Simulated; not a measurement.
# Li2CaZn2, PBE: a self-consistent calculation at fixed positions

Program: an electronic-structure code (development build), plane waves with its own PAW datasets. The cell is a known structure type with other elements put in, at an estimated volume. It was generated, and needn't be a real material.

## Input

Lengths are in Å, energies in eV and positions fractional. Keys for the starting density, mixing and convergence are left out.

```yaml
crystal:
  lattice:
    - [0.0, 4.010156, 0.0]
    - [4.010156, 0.0, 0.0]
    - [2.005078, 2.005078, -5.167481]
  atoms:
    - { symbol: Li, position: [0.386, 0.386, 0.228] }
    - { symbol: Li, position: [0.614, 0.614, 0.772] }
    - { symbol: Ca, position: [0.0, 0.0, 0.0] }
    - { symbol: Zn, position: [0.75, 0.25, 0.5] }
    - { symbol: Zn, position: [0.25, 0.75, 0.5] }
kpoints:
  mp_grid: { grid: [5, 5, 4], shift: [0.0, 0.0, 0.0] }
magnetization:
  spin_polarized: false
scf:
  occupations: { method: tetrahedron }
  lower_state_search: "off"
hamiltonian:
  pseudopotentials: { kind: paw }
  xc: pbe
basis:
  ecutwfc: 420
```

## Result

- Free energy: -8864.1467 eV per cell, -1772.8293 eV per atom (its zero depends on the PAW datasets)
- Valence electrons: 40
- k-points at the start of the run: 33
- Spin: not polarised

Electrons near each atom are the smooth valence density's integral over a sphere (radii in Å: Li 1.40, Ca 1.40, Zn 1.40). The spheres may overlap, only waves up to 11 Å⁻¹ are summed, and the values aren't ionic charges.

| Atom | Electrons |
|---|---|
| Li 1 | 3.06 |
| Li 2 | 3.06 |
| Ca 3 | 8.46 |
| Zn 4 | 11.23 |
| Zn 5 | 11.23 |

Long-wave Fourier components of the smooth valence density, as its integral over the cell times exp(-iG·r), in electrons:

| h k l | d, Å | Re | Im |
|---|---|---|---|
| 0 0 1 | 5.168 | -12.5 | 0.00 |
| 0 1 0 | 3.739 | 3.41 | 0.00 |
| 0 1 1 | 3.739 | 3.41 | 0.00 |
| 1 0 0 | 3.739 | 3.41 | 0.00 |
| 1 0 1 | 3.739 | 3.41 | 0.00 |
| 1 1 1 | 2.836 | -7.41 | 0.00 |
| 1 -1 0 | 2.836 | -7.41 | 0.00 |
| 0 1 2 | 2.613 | 6.84 | 0.00 |
| 0 1 -1 | 2.613 | 6.84 | 0.00 |
| 1 0 2 | 2.613 | 6.84 | 0.00 |
| 1 0 -1 | 2.613 | 6.84 | 0.00 |
| 0 0 2 | 2.584 | 16.9 | 0.00 |
| 1 1 0 | 2.486 | 20.0 | 0.00 |
| 1 1 2 | 2.486 | 20.0 | 0.00 |

This state isn't known to be the ground state.
